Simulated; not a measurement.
# La2As3SbHf2, PBE: a self-consistent calculation at fixed positions

Program: an electronic-structure code (development build), plane waves with its own PAW datasets. The cell is a crystal's, with a point defect. It was generated, and needn't be a real material.

## Input

Lengths are in Å, energies in eV and positions fractional. Keys for the starting density, mixing and convergence are left out.

```yaml
crystal:
  lattice:
    - [4.156193, -0.037785, 0.014374]
    - [-0.037785, 4.200296, -0.116051]
    - [0.03653, -0.294932, 10.172961]
  atoms:
    - { symbol: La, position: [0.254431, 0.239432, 0.234632] }
    - { symbol: La, position: [0.777398, 0.712449, 0.75986] }
    - { symbol: As, position: [0.729919, 0.205351, 0.008676] }
    - { symbol: Sb, position: [0.283684, 0.721158, 0.993713] }
    - { symbol: As, position: [0.731958, 0.717008, 0.33829] }
    - { symbol: As, position: [0.236084, 0.235366, 0.672615] }
    - { symbol: Hf, position: [0.757097, 0.249153, 0.490971] }
    - { symbol: Hf, position: [0.227799, 0.732111, 0.471789] }
kpoints:
  mp_grid: { grid: [4, 4, 2], shift: [0.0, 0.5, 0.0] }
magnetization:
  spin_polarized: false
scf:
  occupations: { method: fermi_dirac }
  lower_state_search: "off"
hamiltonian:
  pseudopotentials: { kind: paw }
  xc: pbe
basis:
  ecutwfc: 420
```

## Result

- Free energy: -65000.8699 eV per cell, -8125.1087 eV per atom (its zero depends on the PAW datasets)
- Energy extrapolated to zero smearing: -65000.8013 eV per cell
- Valence electrons: 134
- k-points at the start of the run: 16
- Spin: not polarised

Electrons near each atom are the smooth valence density's integral over a sphere (radii in Å: La 1.40, As 1.40, Sb 1.40, Hf 1.40). The spheres may overlap, only waves up to 11 Å⁻¹ are summed, and the values aren't ionic charges.

| Atom | Electrons |
|---|---|
| La 1 | 8.38 |
| La 2 | 8.33 |
| As 3 | 14.04 |
| Sb 4 | 13.19 |
| As 5 | 14.65 |
| As 6 | 14.27 |
| Hf 7 | 24.33 |
| Hf 8 | 24.41 |

Long-wave Fourier components of the smooth valence density, as its integral over the cell times exp(-iG·r), in electrons:

| h k l | d, Å | Re | Im |
|---|---|---|---|
| 0 0 1 | 10.161 | -33.6 | -5.52 |
| 0 0 2 | 5.080 | 40.2 | 10.2 |
| 0 1 0 | 4.195 | -3.38 | -1.11 |
| 1 0 0 | 4.156 | 0.60 | 1.02 |
| 0 1 -1 | 3.957 | -5.67 | -2.40 |
| 1 0 1 | 3.855 | 0.24 | 2.42 |
| 1 0 -1 | 3.838 | -14.4 | -2.84 |
| 0 1 1 | 3.802 | 14.1 | 0.35 |
| 0 0 3 | 3.387 | 4.78 | -15.8 |
| 0 1 -2 | 3.328 | 26.5 | 3.63 |
| 1 0 2 | 3.227 | -14.1 | 2.91 |
| 1 0 -2 | 3.207 | 12.6 | 4.44 |
| 0 1 2 | 3.148 | -24.4 | -4.62 |
| 1 -1 0 | 2.979 | -25.0 | 2.37 |

This state isn't known to be the ground state.
